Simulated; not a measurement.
# NaBiCs2Cl6K2TeBr6, r2SCAN: a self-consistent calculation at fixed positions

Program: an electronic-structure code (development build), plane waves with its own PAW datasets. The cell is a stack of two films. It was generated, and needn't be a real material.

## Input

Lengths are in Å, energies in eV and positions fractional. Keys for the starting density, mixing and convergence are left out.

```yaml
crystal:
  lattice:
    - [7.554096, 0.041785, 0.03446]
    - [3.813235, 6.781129, 0.019653]
    - [0.059138, 0.004802, 13.15516]
  atoms:
    - { symbol: Na, position: [0.193627, 0.049164, 0.187547] }
    - { symbol: Bi, position: [0.826275, 0.719724, 0.419856] }
    - { symbol: Cs, position: [0.507378, 0.358843, 0.284157] }
    - { symbol: Cs, position: [0.866454, 0.70702, 0.054758] }
    - { symbol: Cl, position: [0.502575, 0.854938, 0.312114] }
    - { symbol: Cl, position: [0.364191, 0.204452, 0.067909] }
    - { symbol: Cl, position: [0.875118, 0.227418, 0.076924] }
    - { symbol: Cl, position: [0.006131, 0.876789, 0.310039] }
    - { symbol: Cl, position: [0.990448, 0.389481, 0.314775] }
    - { symbol: Cl, position: [0.350984, 0.750781, 0.070251] }
    - { symbol: K, position: [0.438175, 0.578455, 0.842401] }
    - { symbol: K, position: [0.788893, 0.930478, 0.594815] }
    - { symbol: Te, position: [0.099498, 0.245323, 0.725136] }
    - { symbol: Br, position: [0.953127, 0.581286, 0.838841] }
    - { symbol: Br, position: [0.472028, 0.070173, 0.843857] }
    - { symbol: Br, position: [0.308026, 0.881933, 0.611192] }
    - { symbol: Br, position: [0.820832, 0.364363, 0.603083] }
    - { symbol: Br, position: [0.298499, 0.398429, 0.611318] }
    - { symbol: Br, position: [0.959154, 0.07642, 0.846386] }
kpoints:
  mp_grid: { grid: [3, 3, 2], shift: [0.0, 0.0, 0.5] }
magnetization:
  spin_polarized: false
scf:
  occupations: { method: fermi_dirac }
  lower_state_search: "off"
hamiltonian:
  pseudopotentials: { kind: paw }
  xc: r2scan
basis:
  ecutwfc: 500
```

## Result

- Free energy: -58631.3743 eV per cell, -3085.8618 eV per atom (its zero depends on the PAW datasets)
- Energy extrapolated to zero smearing: -58631.2885 eV per cell
- Valence electrons: 160
- k-points at the start of the run: 9
- Spin: not polarised

Electrons near each atom are the smooth valence density's integral over a sphere (radii in Å: Na 1.40, Bi 1.40, Cs 1.40, Cl 1.28, K 1.40, Te 1.40, Br 1.40). The spheres may overlap, only waves up to 11 Å⁻¹ are summed, and the values aren't ionic charges.

| Atom | Electrons |
|---|---|
| Na 1 | 8.39 |
| Bi 2 | 12.62 |
| Cs 3 | 6.66 |
| Cs 4 | 6.69 |
| Cl 5 | 6.17 |
| Cl 6 | 6.16 |
| Cl 7 | 6.17 |
| Cl 8 | 6.14 |
| Cl 9 | 6.15 |
| Cl 10 | 6.20 |
| K 11 | 7.77 |
| K 12 | 7.84 |
| Te 13 | 13.86 |
| Br 14 | 6.09 |
| Br 15 | 6.01 |
| Br 16 | 6.03 |
| Br 17 | 6.17 |
| Br 18 | 6.07 |
| Br 19 | 6.04 |

Long-wave Fourier components of the smooth valence density, as its integral over the cell times exp(-iG·r), in electrons:

| h k l | d, Å | Re | Im |
|---|---|---|---|
| 0 0 1 | 13.155 | -1.33 | 2.93 |
| 0 1 0 | 6.760 | 7.14 | -2.96 |
| 1 1 0 | 6.625 | -17.5 | -14.8 |
| 0 0 2 | 6.577 | -17.8 | -4.08 |
| 1 0 0 | 6.564 | 19.0 | -3.77 |
| 0 1 1 | 6.014 | 17.9 | -13.4 |
| 0 1 -1 | 6.011 | -12.8 | -3.25 |
| 1 1 1 | 5.937 | 13.5 | -7.62 |
| 1 1 -1 | 5.897 | 7.94 | -5.44 |
| 1 0 1 | 5.891 | -0.36 | -8.80 |
| 1 0 -1 | 5.856 | -13.5 | -18.1 |
| 0 1 2 | 4.716 | -21.2 | 9.24 |
| 0 1 -2 | 4.713 | 15.0 | 30.5 |
| 1 1 2 | 4.687 | -12.8 | 8.82 |

This state isn't known to be the ground state.
